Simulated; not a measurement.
# Na2N4P2H, LC-ωPBE: a self-consistent calculation at fixed positions

Program: an electronic-structure code (development build), plane waves with its own PAW datasets. The cell is a crystal's, with a point defect. It was generated, and needn't be a real material.

## Input

Lengths are in Å, energies in eV and positions fractional. Keys for the starting density, mixing and convergence are left out.

```yaml
crystal:
  lattice:
    - [-2.540221, 2.52309, 3.56602]
    - [2.383133, -2.56337, 3.482766]
    - [2.626537, 2.649686, -3.59473]
  atoms:
    - { symbol: Na, position: [0.504199, 0.508928, 0.011006] }
    - { symbol: Na, position: [0.244109, 0.737691, 0.491323] }
    - { symbol: "N", position: [0.347542, 0.208442, 0.335662] }
    - { symbol: "N", position: [0.757687, 0.123303, 0.131608] }
    - { symbol: "N", position: [0.850783, 0.991117, 0.62836] }
    - { symbol: "N", position: [0.005803, 0.630225, 0.876943] }
    - { symbol: P, position: [0.002973, 0.988665, 0.991265] }
    - { symbol: P, position: [0.770659, 0.26771, 0.526668] }
    - { symbol: H, position: [0.353562, 0.008295, 0.020616] }
kpoints:
  mp_grid: { grid: [3, 3, 3], shift: [0, 0, 0] }
magnetization:
  spin_polarized: false
scf:
  occupations: { method: fermi_dirac }
hamiltonian:
  pseudopotentials: { kind: paw }
  xc: lc_wpbe
total_charge: -1
basis:
  ecutwfc: 420
```

## Result

The hybrid ran on the mesh above. Its free energy and density were then corrected to a 4×5×5 mesh, by adding the change that a PBE run showed between the two meshes.

- Free energy: -6033.1569 eV per cell, -670.3508 eV per atom (its zero depends on the PAW datasets)
- Valence electrons: 50
- k-points at the start of the run: 14
- Spin: not polarised

Electrons near each atom are the smooth valence density's integral over a sphere (radii in Å: Na 1.40, N 1.02, P 1.39, H 0.66). The spheres may overlap, only waves up to 11 Å⁻¹ are summed, and the values aren't ionic charges.

| Atom | Electrons |
|---|---|
| Na 1 | 8.47 |
| Na 2 | 8.49 |
| N 3 | 5.42 |
| N 4 | 5.23 |
| N 5 | 5.34 |
| N 6 | 5.57 |
| P 7 | 8.38 |
| P 8 | 7.14 |
| H 9 | 0.82 |

Long-wave Fourier components of the smooth valence density, as its integral over the cell times exp(-iG·r), in electrons:

| h k l | d, Å | Re | Im |
|---|---|---|---|
| 0 1 -1 | 4.188 | 0.78 | -0.47 |
| 1 0 -1 | 4.167 | -0.22 | -0.95 |
| 1 0 0 | 4.148 | -0.21 | -1.50 |
| 0 1 0 | 3.996 | 0.64 | 1.73 |
| 0 0 1 | 3.658 | 1.60 | -0.99 |
| 1 -1 0 | 3.537 | -0.88 | -0.20 |
| 1 1 -1 | 3.522 | 1.46 | -1.06 |
| 1 1 -2 | 2.588 | 13.7 | 7.81 |
| 1 -1 1 | 2.585 | 8.21 | -1.87 |
| 2 0 -1 | 2.527 | 14.6 | -7.35 |
| 1 -1 -1 | 2.502 | 8.85 | -0.61 |
| 1 1 0 | 2.488 | 12.7 | 7.17 |
| 0 2 -1 | 2.466 | 15.3 | -7.41 |
| 0 1 -2 | 2.231 | -3.38 | 11.5 |

This state isn't known to be the ground state.
